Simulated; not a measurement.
# Au12Cd4, r2SCAN: a self-consistent calculation at fixed positions

Program: an electronic-structure code (development build), plane waves with its own PAW datasets. The cell is a known structure type with other elements put in, at an estimated volume, with no exact symmetry. It was generated, and needn't be a real material.

## Input

Lengths are in Å, energies in eV and positions fractional. Keys for the starting density, mixing and convergence are left out.

```yaml
crystal:
  lattice:
    - [0.00322615, 5.9328221, 0.00580906]
    - [8.86924037, -2.9616021, 0.0006224]
    - [-0.00236948, -0.00581799, -5.94447099]
  atoms:
    - { symbol: Au, position: [0.509643, 0.502604, 0.756505] }
    - { symbol: Au, position: [0.992071, 0.49811, 0.240519] }
    - { symbol: Au, position: [0.490083, 0.494436, 0.249891] }
    - { symbol: Au, position: [0.991877, 0.488598, 0.768161] }
    - { symbol: Cd, position: [0.348895, 0.719825, 0.007492] }
    - { symbol: Cd, position: [0.156018, 0.279523, 0.503375] }
    - { symbol: Cd, position: [0.626954, 0.268357, 0.98472] }
    - { symbol: Cd, position: [0.867975, 0.725874, 0.497135] }
    - { symbol: Au, position: [0.166024, 0.333378, 0.995766] }
    - { symbol: Au, position: [0.316811, 0.668662, 0.515835] }
    - { symbol: Au, position: [0.841134, 0.668455, 0.9963] }
    - { symbol: Au, position: [0.66015, 0.324262, 0.497304] }
    - { symbol: Au, position: [0.185748, 0.998203, 0.690398] }
    - { symbol: Au, position: [0.288766, 0.999886, 0.191243] }
    - { symbol: Au, position: [0.819463, 0.004723, 0.308601] }
    - { symbol: Au, position: [0.693609, 0.002765, 0.81964] }
kpoints:
  mp_grid: { grid: [3, 2, 3], shift: [0.0, 0.5, 0.5] }
magnetization:
  spin_polarized: false
scf:
  occupations: { method: fermi_dirac }
  lower_state_search: "off"
hamiltonian:
  pseudopotentials: { kind: paw }
  xc: r2scan
basis:
  ecutwfc: 500
```

## Result

- Free energy: -191031.2084 eV per cell, -11939.4505 eV per atom (its zero depends on the PAW datasets)
- Energy extrapolated to zero smearing: -191031.1261 eV per cell
- Valence electrons: 308
- k-points at the start of the run: 9
- Spin: not polarised

Electrons near each atom are the smooth valence density's integral over a sphere (radii in Å: Au 1.40, Cd 1.40). The spheres may overlap, only waves up to 11 Å⁻¹ are summed, and the values aren't ionic charges.

| Atom | Electrons |
|---|---|
| Au 1 | 18.21 |
| Au 2 | 18.22 |
| Au 3 | 18.16 |
| Au 4 | 18.29 |
| Cd 5 | 18.72 |
| Cd 6 | 18.74 |
| Cd 7 | 18.75 |
| Cd 8 | 18.71 |
| Au 9 | 18.19 |
| Au 10 | 18.01 |
| Au 11 | 18.13 |
| Au 12 | 18.04 |
| Au 13 | 17.68 |
| Au 14 | 17.67 |
| Au 15 | 17.67 |
| Au 16 | 17.67 |

Long-wave Fourier components of the smooth valence density, as the integral over the cell of the density times exp(-iG·r), in electrons:

| h k l | d, Å | Re | Im |
|---|---|---|---|
| 0 1 0 | 8.871 | -46.4 | -2.83 |
| 0 0 1 | 5.944 | 4.52 | 2.55 |
| 1 0 0 | 5.628 | 4.58 | -3.98 |
| 1 -1 0 | 5.625 | 0.79 | -4.74 |
| 0 1 -1 | 4.940 | -4.00 | 1.54 |
| 0 1 1 | 4.936 | -1.44 | -1.31 |
| 0 2 0 | 4.435 | 26.2 | 0.17 |
| 1 1 0 | 4.191 | 3.28 | 6.18 |
| 1 -2 0 | 4.186 | 1.53 | 1.22 |
| 1 0 -1 | 4.091 | -14.5 | 3.98 |
| 1 -1 -1 | 4.089 | -21.2 | 4.27 |
| 1 0 1 | 4.083 | -18.9 | -1.00 |
| 1 -1 1 | 4.082 | -22.0 | -0.59 |
| 0 2 -1 | 3.556 | 5.07 | 0.15 |

This state isn't known to be the ground state.
